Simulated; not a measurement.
# Se2Na4, a composed functional: a self-consistent calculation at fixed positions

Program: an electronic-structure code (development build), plane waves with its own PAW datasets. The cell is strained, with displaced atoms. It was generated, and needn't be a real material.

## Input

Lengths are in Å, energies in eV and positions fractional. Keys for the starting density, mixing and convergence are left out.

```yaml
crystal:
  lattice:
    - [-3.548876, 0.035609, 3.432429]
    - [3.476247, 0.003863, 3.3598]
    - [-0.031746, 6.920106, 0.039472]
  atoms:
    - { symbol: Se, position: [0.96454, 0.933138, 0.96206] }
    - { symbol: Se, position: [0.530191, 0.479296, 0.45814] }
    - { symbol: Na, position: [0.911781, 0.470687, 0.190793] }
    - { symbol: Na, position: [0.474186, 0.914404, 0.727187] }
    - { symbol: Na, position: [0.060604, 0.569839, 0.793431] }
    - { symbol: Na, position: [0.502733, 0.974705, 0.268327] }
kpoints:
  mp_grid: { grid: [2, 2, 2], shift: [0, 0, 0] }
magnetization:
  spin_polarized: false
scf:
  occupations: { method: fermi_dirac, width: 0.0155 }
hamiltonian:
  pseudopotentials: { kind: paw }
  xc: { exchange: pbe, correlation: pbe, exx: { coeff: 0.178 } }
basis:
  ecutwfc: 420
```

## Result

The hybrid ran on the mesh above. Its free energy and density were then corrected to a 4×4×3 mesh, by adding the change that a PBE run showed between the two meshes.

- Free energy: -16891.3231 eV per cell, -2815.2205 eV per atom (its zero depends on the PAW datasets)
- Valence electrons: 68
- k-points at the start of the run: 8
- Spin: not polarised

Electrons near each atom are the smooth valence density's integral over a sphere (radii in Å: Se 1.40, Na 1.40). The spheres may overlap, only waves up to 11 Å⁻¹ are summed, and the values aren't ionic charges.

| Atom | Electrons |
|---|---|
| Se 1 | 15.16 |
| Se 2 | 15.05 |
| Na 3 | 8.37 |
| Na 4 | 8.27 |
| Na 5 | 8.61 |
| Na 6 | 8.30 |

Long-wave Fourier components of the smooth valence density, as its integral over the cell times exp(-iG·r), in electrons:

| h k l | d, Å | Re | Im |
|---|---|---|---|
| 0 0 1 | 6.920 | 3.12 | -0.17 |
| 1 0 0 | 4.934 | -1.68 | 5.84 |
| 0 1 0 | 4.832 | -1.41 | 10.9 |
| 1 0 1 | 4.045 | 38.1 | 8.43 |
| 1 0 -1 | 3.990 | 23.0 | -5.90 |
| 0 1 1 | 3.965 | 9.16 | 11.9 |
| 0 1 -1 | 3.958 | 26.1 | 0.92 |
| 1 -1 0 | 3.512 | -3.77 | -5.32 |
| 0 0 2 | 3.460 | -3.71 | 10.0 |
| 1 1 0 | 3.395 | -0.86 | 1.31 |
| 1 -1 1 | 3.143 | -5.61 | -0.68 |
| 1 -1 -1 | 3.120 | 1.53 | 0.08 |
| 1 1 1 | 3.062 | -10.9 | 8.49 |
| 1 1 -1 | 3.035 | 3.74 | 6.52 |

This state isn't known to be the ground state.
